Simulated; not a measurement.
# O8Na6Sb2, PBE: a self-consistent calculation at fixed positions

Program: an electronic-structure code (development build), plane waves with its own PAW datasets. The cell is strained, with displaced atoms. It was generated, and needn't be a real material.

## Input

Lengths are in Å, energies in eV and positions fractional. Keys for the starting density, mixing and convergence are left out.

```yaml
crystal:
  lattice:
    - [5.727026, -0.05285, -0.032357]
    - [-0.060145, 6.460159, -0.149245]
    - [-1.807074, -0.099235, 4.988926]
  atoms:
    - { symbol: O, position: [0.24962, 0.327846, 0.490269] }
    - { symbol: O, position: [0.765038, 0.338125, 0.038353] }
    - { symbol: O, position: [0.768678, 0.673766, 0.533265] }
    - { symbol: O, position: [0.229678, 0.651953, 0.956469] }
    - { symbol: Na, position: [0.50849, 0.397365, 0.269504] }
    - { symbol: Na, position: [0.493038, 0.611103, 0.726528] }
    - { symbol: Sb, position: [0.988172, 0.13392, 0.247739] }
    - { symbol: Sb, position: [0.99868, 0.87364, 0.762431] }
    - { symbol: O, position: [0.218417, 0.10915, 0.011109] }
    - { symbol: O, position: [0.781166, 0.117044, 0.488153] }
    - { symbol: O, position: [0.815058, 0.892258, 0.998627] }
    - { symbol: O, position: [0.229589, 0.883721, 0.47891] }
    - { symbol: Na, position: [0.497935, 0.87869, 0.255753] }
    - { symbol: Na, position: [0.485932, 0.128873, 0.748778] }
    - { symbol: Na, position: [0.999121, 0.626117, 0.265628] }
    - { symbol: Na, position: [0.999045, 0.379153, 0.753617] }
kpoints:
  mp_grid: { grid: [4, 3, 4], shift: [0.0, 0.0, 0.0] }
magnetization:
  spin_polarized: false
scf:
  occupations: { method: fermi_dirac }
  lower_state_search: "off"
hamiltonian:
  pseudopotentials: { kind: paw }
  xc: pbe
basis:
  ecutwfc: 420
```

## Result

- Free energy: -26431.2363 eV per cell, -1651.9523 eV per atom (its zero depends on the PAW datasets)
- Energy extrapolated to zero smearing: -26431.2363 eV per cell
- Valence electrons: 132
- k-points at the start of the run: 26
- Spin: not polarised

Electrons near each atom are the smooth valence density's integral over a sphere (radii in Å: O 0.95, Na 1.40, Sb 1.40). The spheres may overlap, only waves up to 11 Å⁻¹ are summed, and the values aren't ionic charges.

| Atom | Electrons |
|---|---|
| O 1 | 5.72 |
| O 2 | 5.72 |
| O 3 | 5.77 |
| O 4 | 5.69 |
| Na 5 | 8.51 |
| Na 6 | 8.53 |
| Sb 7 | 13.74 |
| Sb 8 | 13.82 |
| O 9 | 5.71 |
| O 10 | 5.70 |
| O 11 | 5.83 |
| O 12 | 5.63 |
| Na 13 | 8.71 |
| Na 14 | 8.75 |
| Na 15 | 8.70 |
| Na 16 | 8.69 |

Long-wave Fourier components of the smooth valence density, as the integral over the cell of the density times exp(-iG·r), in electrons:

| h k l | d, Å | Re | Im |
|---|---|---|---|
| 0 1 0 | 6.454 | 10.2 | -0.37 |
| 1 0 0 | 5.371 | 15.4 | -0.23 |
| 0 0 1 | 4.975 | -2.22 | -0.50 |
| 1 0 -1 | 4.512 | 2.20 | -0.11 |
| 1 -1 0 | 4.198 | 7.13 | -0.91 |
| 1 1 0 | 4.063 | 8.35 | 0.80 |
| 0 1 -1 | 4.032 | 9.13 | 0.80 |
| 0 1 1 | 3.854 | -5.00 | -2.00 |
| 1 1 -1 | 3.723 | 12.4 | 2.85 |
| 1 -1 -1 | 3.674 | -9.05 | -2.70 |
| 0 2 0 | 3.227 | -4.16 | -0.31 |
| 1 0 1 | 3.146 | 6.48 | 0.01 |
| 1 -1 1 | 2.884 | 0.15 | 1.31 |
| 1 -2 0 | 2.808 | -2.72 | -0.80 |

This state isn't known to be the ground state.
